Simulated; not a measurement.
# Ga4S6, BLYP: a self-consistent calculation at fixed positions

Program: an electronic-structure code (development build), plane waves with its own PAW datasets. The cell matches entry 8101056 of the Crystallography Open Database, at 1.049 times its volume per atom.

## Input

Lengths are in Å, energies in eV and positions fractional. Keys for the starting density, mixing and convergence are left out.

```yaml
crystal:
  lattice:
    - [0.0, 6.497167, 0.0]
    - [5.642223, -3.248584, 0.0]
    - [3.691976, 0.0, -6.103395]
  atoms:
    - { symbol: Ga, position: [0.44447, 0.08426, 0.87488] }
    - { symbol: Ga, position: [0.63979, 0.08426, 0.37488] }
    - { symbol: Ga, position: [0.13232, 0.40052, 0.88441] }
    - { symbol: Ga, position: [0.2682, 0.40052, 0.38441] }
    - { symbol: S, position: [0.0811, 0.99, 0.0162] }
    - { symbol: S, position: [0.9089, 0.99, 0.5162] }
    - { symbol: S, position: [0.2453, 0.6756, 0.5001] }
    - { symbol: S, position: [0.4303, 0.6756, 0.0001] }
    - { symbol: S, position: [0.7581, 0.3482, 0.9916] }
    - { symbol: S, position: [0.5901, 0.3482, 0.4916] }
kpoints:
  mp_grid: { grid: [4, 4, 3], shift: [0.0, 0.0, 0.0] }
magnetization:
  spin_polarized: false
scf:
  occupations: { method: fermi_dirac }
  lower_state_search: "off"
hamiltonian:
  pseudopotentials: { kind: paw }
  xc: blyp
basis:
  ecutwfc: 420
```

## Result

- Free energy: -20617.8559 eV per cell, -2061.7856 eV per atom (its zero depends on the PAW datasets)
- Energy extrapolated to zero smearing: -20617.8559 eV per cell
- Valence electrons: 88
- k-points at the start of the run: 17
- Spin: not polarised

Electrons near each atom are the smooth valence density's integral over a sphere (radii in Å: Ga 1.40, S 1.32). The spheres may overlap, only waves up to 11 Å⁻¹ are summed, and the values aren't ionic charges.

| Atom | Electrons |
|---|---|
| Ga 1 | 12.25 |
| Ga 2 | 12.25 |
| Ga 3 | 12.25 |
| Ga 4 | 12.25 |
| S 5 | 5.37 |
| S 6 | 5.37 |
| S 7 | 5.38 |
| S 8 | 5.38 |
| S 9 | 5.38 |
| S 10 | 5.38 |

Long-wave Fourier components of the smooth valence density, as its integral over the cell times exp(-iG·r), in electrons:

| h k l | d, Å | Re | Im |
|---|---|---|---|
| 1 0 0 | 5.390 | -11.0 | -13.8 |
| 1 -1 0 | 5.390 | -11.0 | 13.8 |
| 0 1 0 | 4.828 | 1.08 | -22.5 |
| 1 0 1 | 4.784 | 10.1 | -2.94 |
| 1 -1 -1 | 4.784 | -10.1 | -2.94 |
| 1 0 -1 | 3.562 | -1.96 | -8.97 |
| 1 -1 1 | 3.562 | 1.96 | -8.97 |
| 0 1 2 | 3.535 | 19.5 | -0.98 |
| 1 1 1 | 3.255 | 0.02 | -28.1 |
| 1 -2 -1 | 3.255 | -0.02 | -28.1 |
| 2 -1 0 | 3.249 | 27.0 | 0.00 |
| 1 0 2 | 3.062 | 11.9 | -11.8 |
| 1 -1 -2 | 3.062 | 11.9 | 11.8 |
| 0 0 2 | 3.052 | 18.5 | 35.9 |

This state isn't known to be the ground state.
